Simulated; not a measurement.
# SMg, a composed functional: a self-consistent calculation at fixed positions

Program: an electronic-structure code (development build), plane waves with its own PAW datasets. The cell is a known structure type with other elements put in, at an estimated volume. It was generated, and needn't be a real material.

## Input

Lengths are in Å, energies in eV and positions fractional. Keys for the starting density, mixing and convergence are left out.

```yaml
crystal:
  lattice:
    - [0.0, 2.585161, 2.585161]
    - [2.585161, 0.0, 2.585161]
    - [2.585161, 2.585161, 0.0]
  atoms:
    - { symbol: S, position: [0.5, 0.5, 0.5] }
    - { symbol: Mg, position: [0.0, 0.0, 0.0] }
kpoints:
  mp_grid: { grid: [4, 4, 4], shift: [0, 0, 0] }
magnetization:
  spin_polarized: false
scf:
  occupations: { method: fermi_dirac, width: 0.0183 }
hamiltonian:
  pseudopotentials: { kind: paw }
  xc:
    exchange: pbe
    correlation: pbe
    exx: { coeff: 0.449, omega: 0.21 }
basis:
  ecutwfc: 420
```

## Result

The hybrid ran on the mesh above. Its free energy and density were then corrected to a 6×6×6 mesh, by adding the change that a PBE run showed between the two meshes.

- Free energy: -2830.6367 eV per cell, -1415.3183 eV per atom (its zero depends on the PAW datasets)
- Valence electrons: 16
- k-points at the start of the run: 8
- Spin: not polarised

Electrons near each atom are the smooth valence density's integral over a sphere (radii in Å: S 1.32, Mg 1.40). The spheres may overlap, only waves up to 11 Å⁻¹ are summed, and the values aren't ionic charges.

| Atom | Electrons |
|---|---|
| S 1 | 5.53 |
| Mg 2 | 8.96 |

Long-wave Fourier components of the smooth valence density, as its integral over the cell times exp(-iG·r), in electrons:

| h k l | d, Å | Re | Im |
|---|---|---|---|
| 0 0 1 | 2.985 | 4.35 | 0.00 |
| 0 1 0 | 2.985 | 4.35 | 0.00 |
| 1 0 0 | 2.985 | 4.35 | 0.00 |
| 1 1 1 | 2.985 | 4.35 | 0.00 |
| 0 1 1 | 2.585 | 8.56 | 0.00 |
| 1 0 1 | 2.585 | 8.56 | 0.00 |
| 1 1 0 | 2.585 | 8.56 | 0.00 |
| 0 1 -1 | 1.828 | 5.86 | 0.00 |
| 1 0 -1 | 1.828 | 5.86 | 0.00 |
| 1 1 2 | 1.828 | 5.86 | 0.00 |
| 1 -1 0 | 1.828 | 5.86 | 0.00 |
| 1 2 1 | 1.828 | 5.86 | 0.00 |
| 2 1 1 | 1.828 | 5.86 | 0.00 |
| 0 1 2 | 1.559 | 4.79 | 0.00 |

This state isn't known to be the ground state.
